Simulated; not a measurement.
# Sr2H2I2, PBE: a self-consistent calculation at fixed positions

Program: an electronic-structure code (development build), plane waves with its own PAW datasets. The cell is disordered. It was generated, and needn't be a real material.

## Input

Lengths are in Å, energies in eV and positions fractional. Keys for the starting density, mixing and convergence are left out.

```yaml
crystal:
  lattice:
    - [5.476675, 0.37423, 0.858941]
    - [0.004494, 5.463366, 0.456154]
    - [0.650316, 0.380448, 6.252724]
  atoms:
    - { symbol: Sr, position: [0.871514, 0.132281, 0.985743] }
    - { symbol: Sr, position: [0.357372, 0.600207, 0.88662] }
    - { symbol: H, position: [0.252512, 0.015109, 0.609227] }
    - { symbol: H, position: [0.795244, 0.303173, 0.396192] }
    - { symbol: I, position: [0.483798, 0.727828, 0.342198] }
    - { symbol: I, position: [0.919757, 0.817129, 0.532875] }
kpoints:
  mp_grid: { grid: [4, 4, 3], shift: [0.5, 0.0, 0.5] }
magnetization:
  spin_polarized: false
scf:
  occupations: { method: fermi_dirac }
  lower_state_search: "off"
hamiltonian:
  pseudopotentials: { kind: paw }
  xc: pbe
basis:
  ecutwfc: 420
```

## Result

- Free energy: -22145.0509 eV per cell, -3690.8418 eV per atom (its zero depends on the PAW datasets)
- Energy extrapolated to zero smearing: -22145.0026 eV per cell
- Valence electrons: 56
- k-points at the start of the run: 24
- Spin: not polarised

Electrons near each atom are the smooth valence density's integral over a sphere (radii in Å: Sr 1.40, H 0.66, I 1.40). The spheres may overlap, only waves up to 11 Å⁻¹ are summed, and the values aren't ionic charges.

| Atom | Electrons |
|---|---|
| Sr 1 | 7.96 |
| Sr 2 | 7.98 |
| H 3 | 0.54 |
| H 4 | 0.54 |
| I 5 | 15.13 |
| I 6 | 15.09 |

Long-wave Fourier components of the smooth valence density, as its integral over the cell times exp(-iG·r), in electrons:

| h k l | d, Å | Re | Im |
|---|---|---|---|
| 0 0 1 | 6.034 | -10.6 | -3.53 |
| 0 1 0 | 5.420 | 3.56 | 24.9 |
| 1 0 0 | 5.361 | -0.98 | 4.98 |
| 1 0 1 | 4.625 | -1.23 | 6.30 |
| 0 1 1 | 4.313 | 1.54 | -19.0 |
| 1 1 0 | 3.902 | 14.0 | 0.23 |
| 0 1 -1 | 3.800 | -9.24 | -18.7 |
| 1 1 1 | 3.783 | -4.13 | -2.41 |
| 1 -1 0 | 3.727 | 9.01 | 15.3 |
| 1 0 -1 | 3.585 | -4.10 | -13.9 |
| 1 -1 1 | 3.303 | -1.00 | 12.2 |
| 1 -1 -1 | 3.054 | -14.7 | 7.17 |
| 0 0 2 | 3.017 | 10.4 | 10.6 |
| 1 0 2 | 2.967 | 19.3 | -6.97 |

This state isn't known to be the ground state.
